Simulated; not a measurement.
# PbO6Li8, a composed functional: a self-consistent calculation at fixed positions

Program: an electronic-structure code (development build), plane waves with its own PAW datasets. The cell is strained, with displaced atoms. It was generated, and needn't be a real material.

## Input

Lengths are in Å, energies in eV and positions fractional. Keys for the starting density, mixing and convergence are left out.

```yaml
crystal:
  lattice:
    - [5.634556, -0.086192, 0.012927]
    - [-2.891922, 4.741001, 0.084001]
    - [0.061913, -3.03375, 5.430995]
  atoms:
    - { symbol: Pb, position: [0.047022, 0.975274, 0.998005] }
    - { symbol: O, position: [0.405008, 0.187531, 0.251639] }
    - { symbol: O, position: [0.120812, 0.494366, 0.257213] }
    - { symbol: O, position: [0.766693, 0.872426, 0.258328] }
    - { symbol: O, position: [0.606454, 0.880238, 0.762993] }
    - { symbol: O, position: [0.897939, 0.481315, 0.762939] }
    - { symbol: O, position: [0.267871, 0.177144, 0.778741] }
    - { symbol: Li, position: [0.321808, 0.685288, 0.048289] }
    - { symbol: Li, position: [0.676757, 0.326392, 0.942007] }
    - { symbol: Li, position: [0.519872, 0.577747, 0.388572] }
    - { symbol: Li, position: [0.760444, 0.249539, 0.332237] }
    - { symbol: Li, position: [0.038964, 0.812852, 0.342159] }
    - { symbol: Li, position: [0.551179, 0.457614, 0.663845] }
    - { symbol: Li, position: [0.247151, 0.7488, 0.63065] }
    - { symbol: Li, position: [0.911846, 0.132114, 0.647287] }
kpoints:
  mp_grid: { grid: [4, 4, 4], shift: [0.0, 0.5, 0.5] }
magnetization:
  spin_polarized: false
scf:
  occupations: { method: methfessel_paxton, width: 0.0102 }
  lower_state_search: "off"
hamiltonian:
  pseudopotentials: { kind: paw }
  xc: { exchange: { rpbe: 0.31, pbe: 0.69 }, correlation: pbe }
basis:
  ecutwfc: 420
```

## Result

- Free energy: -16966.5573 eV per cell, -1131.1038 eV per atom (its zero depends on the PAW datasets)
- Energy extrapolated to zero smearing: -16966.5573 eV per cell
- Valence electrons: 74
- k-points at the start of the run: 32
- Spin: not polarised

Electrons near each atom are the smooth valence density's integral over a sphere (radii in Å: Pb 1.40, O 0.95, Li 1.40). The spheres may overlap, only waves up to 11 Å⁻¹ are summed, and the values aren't ionic charges.

| Atom | Electrons |
|---|---|
| Pb 1 | 12.29 |
| O 2 | 5.75 |
| O 3 | 5.64 |
| O 4 | 5.64 |
| O 5 | 5.64 |
| O 6 | 5.70 |
| O 7 | 5.67 |
| Li 8 | 2.98 |
| Li 9 | 3.68 |
| Li 10 | 4.21 |
| Li 11 | 3.69 |
| Li 12 | 3.60 |
| Li 13 | 3.58 |
| Li 14 | 3.70 |
| Li 15 | 3.91 |

Long-wave Fourier components of the smooth valence density, as its integral over the cell times exp(-iG·r), in electrons:

| h k l | d, Å | Re | Im |
|---|---|---|---|
| 0 0 1 | 5.488 | 8.25 | 0.21 |
| 1 -1 0 | 4.714 | 7.27 | -3.10 |
| 1 0 0 | 4.606 | 7.13 | -1.48 |
| 0 1 -1 | 4.470 | 7.32 | -0.72 |
| 1 -1 1 | 4.182 | 7.52 | -6.88 |
| 0 1 0 | 4.145 | 7.25 | -0.60 |
| 1 0 -1 | 4.082 | 9.60 | -2.50 |
| 1 -1 -1 | 3.174 | 3.46 | -2.54 |
| 1 0 1 | 3.152 | 3.92 | -4.24 |
| 0 1 -2 | 3.039 | 2.85 | 4.72 |
| 2 -1 0 | 2.816 | -7.59 | -3.69 |
| 1 -2 1 | 2.772 | -5.87 | -3.92 |
| 0 1 1 | 2.744 | 8.31 | 0.05 |
| 0 0 2 | 2.744 | -18.7 | 4.10 |

This state isn't known to be the ground state.
